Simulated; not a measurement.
# Ni2O2, r2SCAN: a self-consistent calculation at fixed positions

Program: an electronic-structure code (development build), plane waves with its own PAW datasets. The cell is a known structure type with other elements put in, at an estimated volume. It was generated, and needn't be a real material.

## Input

Lengths are in Å, energies in eV and positions fractional. Keys for the starting density, mixing and convergence are left out.

```yaml
crystal:
  lattice:
    - [4.15702009, 2.07851004, 2.07851004]
    - [2.07851004, 4.15702009, 2.07851004]
    - [2.07851004, 2.07851004, 4.15702009]
  atoms:
    - { symbol: Ni, position: [0.0, 0.0, 0.0], spin: 2.0 }
    - { symbol: Ni, position: [0.5, 0.5, 0.5], spin: -2.0 }
    - { symbol: O, position: [0.25, 0.25, 0.25] }
    - { symbol: O, position: [0.75, 0.75, 0.75] }
kpoints:
  mp_grid: { grid: [7, 7, 7], shift: [0.5, 0.5, 0.5] }
magnetization:
  spin_polarized: true
scf:
  occupations: { method: fermi_dirac }
hamiltonian:
  pseudopotentials: { kind: paw }
  xc: r2scan
basis:
  ecutwfc: 500
```

## Result

- Free energy: -12827.2155 eV per cell, -3206.8039 eV per atom (its zero depends on the PAW datasets)
- Energy extrapolated to zero smearing: -12827.2155 eV per cell
- Valence electrons: 48
- k-points at the start of the run: 44
- Spin: collinear
- Total spin moment of the cell: about 0.0 μB

Electrons near each atom are the smooth valence density's integral over a sphere (radii in Å: Ni 1.38, O 0.95). The spheres may overlap, only waves up to 11 Å⁻¹ are summed, and the values aren't ionic charges. The spin moments are the program's own, from other spheres that don't overlap.

| Atom | Electrons | Spin moment, μB |
|---|---|---|
| Ni 1 | 17.72 | 1.57 |
| Ni 2 | 17.72 | -1.57 |
| O 3 | 5.75 | 0.00 |
| O 4 | 5.75 | 0.00 |

Long-wave Fourier components of the smooth valence density, as its integral over the cell times exp(-iG·r), in electrons:

| h k l | d, Å | Re | Im |
|---|---|---|---|
| 0 1 1 | 2.400 | 16.4 | 0.00 |
| 1 0 1 | 2.400 | 16.4 | 0.00 |
| 1 1 0 | 2.400 | 16.4 | 0.00 |
| 2 2 2 | 2.400 | 16.4 | 0.00 |
| 2 1 1 | 2.079 | 28.0 | 0.00 |
| 1 2 1 | 2.079 | 28.0 | 0.00 |
| 1 1 2 | 2.079 | 28.0 | 0.00 |
| 0 1 -1 | 1.470 | 18.8 | 0.00 |
| 1 0 -1 | 1.470 | 18.8 | 0.00 |
| 1 -1 0 | 1.470 | 18.8 | 0.00 |
| 3 2 3 | 1.470 | 18.8 | 0.00 |
| 2 3 3 | 1.470 | 18.8 | 0.00 |
| 3 3 2 | 1.470 | 18.8 | 0.00 |
| 2 0 0 | 1.253 | 9.99 | 0.00 |

This state isn't known to be the ground state.
